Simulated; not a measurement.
# Cu2Au, PBE: a self-consistent calculation at fixed positions

Program: an electronic-structure code (development build), plane waves with its own PAW datasets. The cell is a crystal's, with a point defect. It was generated, and needn't be a real material.

## Input

Lengths are in Å, energies in eV and positions fractional. Keys for the starting density, mixing and convergence are left out.

```yaml
crystal:
  lattice:
    - [4.024151, -0.047832, 0.079087]
    - [-0.047832, 4.074326, 0.158753]
    - [0.073317, 0.147171, 3.668806]
  atoms:
    - { symbol: Cu, position: [0.983198, 0.518284, 0.508753] }
    - { symbol: Cu, position: [0.465725, 0.996631, 0.49276] }
    - { symbol: Au, position: [0.006971, 0.055154, 0.028151] }
kpoints:
  mp_grid: { grid: [5, 5, 5], shift: [0.0, 0.0, 0.0] }
magnetization:
  spin_polarized: false
scf:
  occupations: { method: gaussian, width: 0.0177 }
  lower_state_search: "off"
hamiltonian:
  pseudopotentials: { kind: paw }
  xc: pbe
basis:
  ecutwfc: 420
```

## Result

- Free energy: -26398.5174 eV per cell, -8799.5058 eV per atom (its zero depends on the PAW datasets)
- Energy extrapolated to zero smearing: -26398.5174 eV per cell
- Valence electrons: 57
- k-points at the start of the run: 63
- Spin: not polarised

Electrons near each atom are the smooth valence density's integral over a sphere (radii in Å: Cu 1.40, Au 1.40). The spheres may overlap, only waves up to 11 Å⁻¹ are summed, and the values aren't ionic charges.

| Atom | Electrons |
|---|---|
| Cu 1 | 18.23 |
| Cu 2 | 18.24 |
| Au 3 | 17.83 |

Long-wave Fourier components of the smooth valence density, as its integral over the cell times exp(-iG·r), in electrons:

| h k l | d, Å | Re | Im |
|---|---|---|---|
| 0 1 0 | 4.064 | 13.6 | -2.70 |
| 1 0 0 | 4.021 | 14.6 | -2.40 |
| 0 0 1 | 3.658 | -18.0 | -2.26 |
| 1 -1 0 | 2.896 | -17.2 | -2.52 |
| 0 1 1 | 2.833 | 9.37 | -8.87 |
| 1 1 0 | 2.822 | -17.6 | -7.40 |
| 1 0 1 | 2.763 | 10.0 | 0.54 |
| 1 0 -1 | 2.652 | 10.2 | 1.51 |
| 0 1 -1 | 2.617 | 9.97 | -2.18 |
| 1 1 1 | 2.331 | 32.4 | -2.04 |
| 1 -1 -1 | 2.301 | 32.3 | 9.31 |
| 1 -1 1 | 2.241 | 32.6 | 6.03 |
| 1 1 -1 | 2.148 | 31.6 | 1.16 |
| 0 2 0 | 2.032 | 28.4 | -6.76 |

This state isn't known to be the ground state.
